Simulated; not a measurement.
# Pb2Se2SnLi2Au, r2SCAN: a self-consistent calculation at fixed positions

Program: an electronic-structure code (development build), plane waves with its own PAW datasets. The cell is a stack of two films. It was generated, and needn't be a real material.

## Input

Lengths are in Å, energies in eV and positions fractional. Keys for the starting density, mixing and convergence are left out.

```yaml
crystal:
  lattice:
    - [4.47631, -0.024044, -0.070111]
    - [2.217332, 3.924927, -0.00688]
    - [-0.176536, 0.081918, 11.429255]
  atoms:
    - { symbol: Pb, position: [0.161388, 0.30341, 0.242929] }
    - { symbol: Pb, position: [0.492192, 0.659113, 0.525026] }
    - { symbol: Se, position: [0.405785, 0.725133, 0.066657] }
    - { symbol: Se, position: [0.819296, 0.976734, 0.362766] }
    - { symbol: Sn, position: [0.257868, 0.110421, 0.942907] }
    - { symbol: Li, position: [0.639905, 0.427608, 0.750411] }
    - { symbol: Li, position: [0.338775, 0.055552, 0.670343] }
    - { symbol: Au, position: [0.036532, 0.730052, 0.845867] }
kpoints:
  mp_grid: { grid: [5, 5, 2], shift: [0.0, 0.0, 0.5] }
magnetization:
  spin_polarized: false
scf:
  occupations: { method: cold, width: 0.1006 }
  lower_state_search: "off"
hamiltonian:
  pseudopotentials: { kind: paw }
  xc: r2scan
basis:
  ecutwfc: 500
```

## Result

- Free energy: -54408.8188 eV per cell, -6801.1024 eV per atom (its zero depends on the PAW datasets)
- Energy extrapolated to zero smearing: -54408.8218 eV per cell
- Valence electrons: 99
- k-points at the start of the run: 25
- Spin: not polarised

Electrons near each atom are the smooth valence density's integral over a sphere (radii in Å: Pb 1.40, Se 1.40, Sn 1.40, Li 1.40, Au 1.40). The spheres may overlap, only waves up to 11 Å⁻¹ are summed, and the values aren't ionic charges.

| Atom | Electrons |
|---|---|
| Pb 1 | 11.88 |
| Pb 2 | 11.97 |
| Se 3 | 15.45 |
| Se 4 | 14.95 |
| Sn 5 | 12.72 |
| Li 6 | 2.70 |
| Li 7 | 2.78 |
| Au 8 | 17.92 |

Long-wave Fourier components of the smooth valence density, as its integral over the cell times exp(-iG·r), in electrons:

| h k l | d, Å | Re | Im |
|---|---|---|---|
| 0 0 1 | 11.424 | 13.1 | -4.11 |
| 0 0 2 | 5.712 | 5.92 | 20.0 |
| 0 1 0 | 3.937 | 8.29 | 19.7 |
| 1 0 0 | 3.908 | 1.38 | -17.2 |
| 1 1 0 | 3.873 | 3.60 | -2.06 |
| 0 0 3 | 3.808 | -2.00 | 4.42 |
| 0 1 1 | 3.738 | -11.1 | -0.88 |
| 1 0 -1 | 3.736 | 0.10 | -26.0 |
| 0 1 -1 | 3.706 | 10.9 | 9.74 |
| 1 1 -1 | 3.690 | -2.26 | -9.85 |
| 1 0 1 | 3.659 | 8.00 | -20.4 |
| 1 1 1 | 3.646 | -6.94 | -4.07 |
| 1 0 -2 | 3.277 | -13.3 | -31.6 |
| 0 1 2 | 3.263 | 1.71 | 29.4 |

This state isn't known to be the ground state.
